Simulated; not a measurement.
# LaCsV2N7, PBE: a self-consistent calculation at fixed positions

Program: an electronic-structure code (development build), plane waves with its own PAW datasets. The cell is a known structure type with other elements put in, at an estimated volume. It was generated, and needn't be a real material.

## Input

Lengths are in Å, energies in eV and positions fractional. Keys for the starting density, mixing and convergence are left out.

```yaml
crystal:
  lattice:
    - [3.858384, 0.0, 0.0]
    - [0.0, 3.858384, 0.0]
    - [0.0, 0.0, 11.018311]
  atoms:
    - { symbol: La, position: [0.0, 0.0, 0.0] }
    - { symbol: Cs, position: [0.0, 0.0, 0.5] }
    - { symbol: V, position: [0.5, 0.5, 0.20139] }
    - { symbol: V, position: [0.5, 0.5, 0.79861] }
    - { symbol: "N", position: [0.0, 0.5, 0.1634] }
    - { symbol: "N", position: [0.5, 0.0, 0.1634] }
    - { symbol: "N", position: [0.0, 0.5, 0.8366] }
    - { symbol: "N", position: [0.5, 0.0, 0.8366] }
    - { symbol: "N", position: [0.5, 0.5, 0.3569] }
    - { symbol: "N", position: [0.5, 0.5, 0.6431] }
    - { symbol: "N", position: [0.5, 0.5, 0.0] }
kpoints:
  mp_grid: { grid: [5, 5, 2], shift: [0.0, 0.0, 0.0] }
magnetization:
  spin_polarized: false
scf:
  occupations: { method: fermi_dirac }
  lower_state_search: "off"
hamiltonian:
  pseudopotentials: { kind: paw }
  xc: pbe
basis:
  ecutwfc: 420
```

## Result

- Free energy: -20431.2561 eV per cell, -1857.3869 eV per atom (its zero depends on the PAW datasets)
- Energy extrapolated to zero smearing: -20431.1048 eV per cell
- Valence electrons: 81
- k-points at the start of the run: 12
- Spin: not polarised

Electrons near each atom are the smooth valence density's integral over a sphere (radii in Å: La 1.40, Cs 1.40, V 1.40, N 1.02). The spheres may overlap, only waves up to 11 Å⁻¹ are summed, and the values aren't ionic charges.

| Atom | Electrons |
|---|---|
| La 1 | 8.28 |
| Cs 2 | 6.70 |
| V 3 | 13.59 |
| V 4 | 13.59 |
| N 5 | 4.68 |
| N 6 | 4.68 |
| N 7 | 4.68 |
| N 8 | 4.68 |
| N 9 | 4.67 |
| N 10 | 4.67 |
| N 11 | 4.55 |

Long-wave Fourier components of the smooth valence density, as its integral over the cell times exp(-iG·r), in electrons:

| h k l | d, Å | Re | Im |
|---|---|---|---|
| 0 0 1 | 11.018 | 18.2 | 0.00 |
| 0 0 2 | 5.509 | -9.93 | 0.00 |
| 0 1 0 | 3.858 | -20.9 | 0.00 |
| 1 0 0 | 3.858 | -20.9 | 0.00 |
| 0 0 3 | 3.673 | -18.0 | 0.00 |
| 0 1 1 | 3.642 | -3.37 | 0.00 |
| 0 1 -1 | 3.642 | -3.37 | 0.00 |
| 1 0 1 | 3.642 | -3.37 | 0.00 |
| 1 0 -1 | 3.642 | -3.37 | 0.00 |
| 0 1 2 | 3.160 | 19.8 | 0.00 |
| 0 1 -2 | 3.160 | 19.8 | 0.00 |
| 1 0 2 | 3.160 | 19.8 | 0.00 |
| 1 0 -2 | 3.160 | 19.8 | 0.00 |
| 0 0 4 | 2.755 | 1.73 | 0.00 |

This state isn't known to be the ground state.
